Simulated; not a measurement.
# Br6Au2Cs2, a composed functional: a self-consistent calculation at fixed positions

Program: an electronic-structure code (development build), plane waves with its own PAW datasets. The cell is a known structure type with other elements put in, then strained and with its atoms displaced. It was generated, and needn't be a real material.

## Input

Lengths are in Å, energies in eV and positions fractional. Keys for the starting density, mixing and convergence are left out.

```yaml
crystal:
  lattice:
    - [-0.017267, 7.241268, -0.007515]
    - [3.15962, -3.633889, 5.548959]
    - [5.27643, 3.613577, -5.526151]
  atoms:
    - { symbol: Br, position: [0.278426, 0.194891, 0.641894] }
    - { symbol: Br, position: [0.6797, 0.72187, 0.321541] }
    - { symbol: Au, position: [0.989982, 0.009087, 0.024644] }
    - { symbol: Cs, position: [0.778439, 0.288518, 0.765515] }
    - { symbol: Cs, position: [0.232206, 0.72117, 0.267526] }
    - { symbol: Au, position: [0.47512, 0.484901, 0.489634] }
    - { symbol: Br, position: [0.286685, 0.264659, 0.187432] }
    - { symbol: Br, position: [0.162958, 0.742469, 0.858321] }
    - { symbol: Br, position: [0.721268, 0.773436, 0.855236] }
    - { symbol: Br, position: [0.809127, 0.276948, 0.174124] }
kpoints:
  mp_grid: { grid: [3, 3, 3], shift: [0.0, 0.0, 0.0] }
magnetization:
  spin_polarized: false
scf:
  occupations: { method: fermi_dirac }
  lower_state_search: "off"
hamiltonian:
  pseudopotentials: { kind: paw }
  xc:
    exchange: { pbe: { weight: 1.0, kappa: 0.581, mu: 0.1425 } }
    correlation: { pbe: { weight: 1.0, beta: 0.0878 } }
basis:
  ecutwfc: 420
```

## Result

- Free energy: -53588.4997 eV per cell, -5358.8500 eV per atom (its zero depends on the PAW datasets)
- Energy extrapolated to zero smearing: -53588.4982 eV per cell
- Valence electrons: 98
- k-points at the start of the run: 14
- Spin: not polarised

Electrons near each atom are the smooth valence density's integral over a sphere (radii in Å: Br 1.40, Au 1.40, Cs 1.40). The spheres may overlap, only waves up to 11 Å⁻¹ are summed, and the values aren't ionic charges.

| Atom | Electrons |
|---|---|
| Br 1 | 6.11 |
| Br 2 | 6.28 |
| Au 3 | 17.94 |
| Cs 4 | 6.70 |
| Cs 5 | 6.70 |
| Au 6 | 17.95 |
| Br 7 | 6.08 |
| Br 8 | 6.11 |
| Br 9 | 6.12 |
| Br 10 | 6.08 |

Long-wave Fourier components of the smooth valence density, as its integral over the cell times exp(-iG·r), in electrons:

| h k l | d, Å | Re | Im |
|---|---|---|---|
| 0 0 1 | 7.323 | 5.88 | -6.00 |
| 0 1 0 | 6.110 | -2.76 | -2.17 |
| 1 -1 1 | 6.066 | -0.22 | -2.94 |
| 1 0 0 | 6.055 | 1.22 | -1.61 |
| 0 1 -1 | 5.537 | 28.5 | 0.24 |
| 1 -1 0 | 5.467 | 30.1 | 1.16 |
| 1 0 1 | 5.439 | 30.4 | 7.76 |
| 1 0 -1 | 4.151 | 34.7 | 4.92 |
| 1 -1 2 | 4.146 | 31.6 | -1.96 |
| 0 1 1 | 4.144 | 29.3 | 3.75 |
| 1 -2 1 | 3.673 | 27.6 | 2.05 |
| 0 0 2 | 3.662 | 8.20 | 0.29 |
| 1 1 0 | 3.660 | 26.2 | 1.30 |
| 0 1 -2 | 3.633 | 21.5 | 6.35 |

This state isn't known to be the ground state.
